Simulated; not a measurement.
# Ba2MnTeIn6, PBE: a self-consistent calculation at fixed positions

Program: an electronic-structure code (development build), plane waves with its own PAW datasets. The cell is a known structure type with other elements put in, at an estimated volume. It was generated, and needn't be a real material.

## Input

Lengths are in Å, energies in eV and positions fractional. Keys for the starting density, mixing and convergence are left out.

```yaml
crystal:
  lattice:
    - [0.0, 4.833204, 4.833204]
    - [4.833204, 0.0, 4.833204]
    - [4.833204, 4.833204, 0.0]
  atoms:
    - { symbol: Ba, position: [0.25, 0.25, 0.25] }
    - { symbol: Ba, position: [0.75, 0.75, 0.75] }
    - { symbol: Mn, position: [0.0, 0.0, 0.0] }
    - { symbol: Te, position: [0.5, 0.5, 0.5] }
    - { symbol: In, position: [0.73535, 0.26465, 0.26465] }
    - { symbol: In, position: [0.26465, 0.73535, 0.26465] }
    - { symbol: In, position: [0.26465, 0.73535, 0.73535] }
    - { symbol: In, position: [0.73535, 0.26465, 0.73535] }
    - { symbol: In, position: [0.26465, 0.26465, 0.73535] }
    - { symbol: In, position: [0.73535, 0.73535, 0.26465] }
kpoints:
  mp_grid: { grid: [3, 3, 3], shift: [0.0, 0.0, 0.0] }
magnetization:
  spin_polarized: false
scf:
  occupations: { method: gaussian, width: 0.1293 }
  lower_state_search: "off"
hamiltonian:
  pseudopotentials: { kind: paw }
  xc: pbe
basis:
  ecutwfc: 420
```

## Result

- Free energy: -56348.9166 eV per cell, -5634.8917 eV per atom (its zero depends on the PAW datasets)
- Energy extrapolated to zero smearing: -56348.8639 eV per cell
- Valence electrons: 129
- k-points at the start of the run: 4
- Spin: not polarised

Electrons near each atom are the smooth valence density's integral over a sphere (radii in Å: Ba 1.40, Mn 1.40, Te 1.40, In 1.40). The spheres may overlap, only waves up to 11 Å⁻¹ are summed, and the values aren't ionic charges.

| Atom | Electrons |
|---|---|
| Ba 1 | 7.49 |
| Ba 2 | 7.49 |
| Mn 3 | 14.70 |
| Te 4 | 15.70 |
| In 5 | 11.95 |
| In 6 | 11.95 |
| In 7 | 11.95 |
| In 8 | 11.95 |
| In 9 | 11.95 |
| In 10 | 11.95 |

Long-wave Fourier components of the smooth valence density, as its integral over the cell times exp(-iG·r), in electrons:

| h k l | d, Å | Re | Im |
|---|---|---|---|
| 0 0 1 | 5.581 | -5.84 | 0.00 |
| 0 1 0 | 5.581 | -5.84 | 0.00 |
| 1 0 0 | 5.581 | -5.84 | 0.00 |
| 1 1 1 | 5.581 | -5.84 | 0.00 |
| 0 1 1 | 4.833 | 33.8 | 0.00 |
| 1 0 1 | 4.833 | 33.8 | 0.00 |
| 1 1 0 | 4.833 | 33.8 | 0.00 |
| 0 1 -1 | 3.418 | 13.9 | 0.00 |
| 1 0 -1 | 3.418 | 13.9 | 0.00 |
| 1 1 2 | 3.418 | 13.9 | 0.00 |
| 1 2 1 | 3.418 | 13.9 | 0.00 |
| 1 -1 0 | 3.418 | 13.9 | 0.00 |
| 2 1 1 | 3.418 | 13.9 | 0.00 |
| 0 1 2 | 2.914 | 2.38 | 0.00 |

This state isn't known to be the ground state.
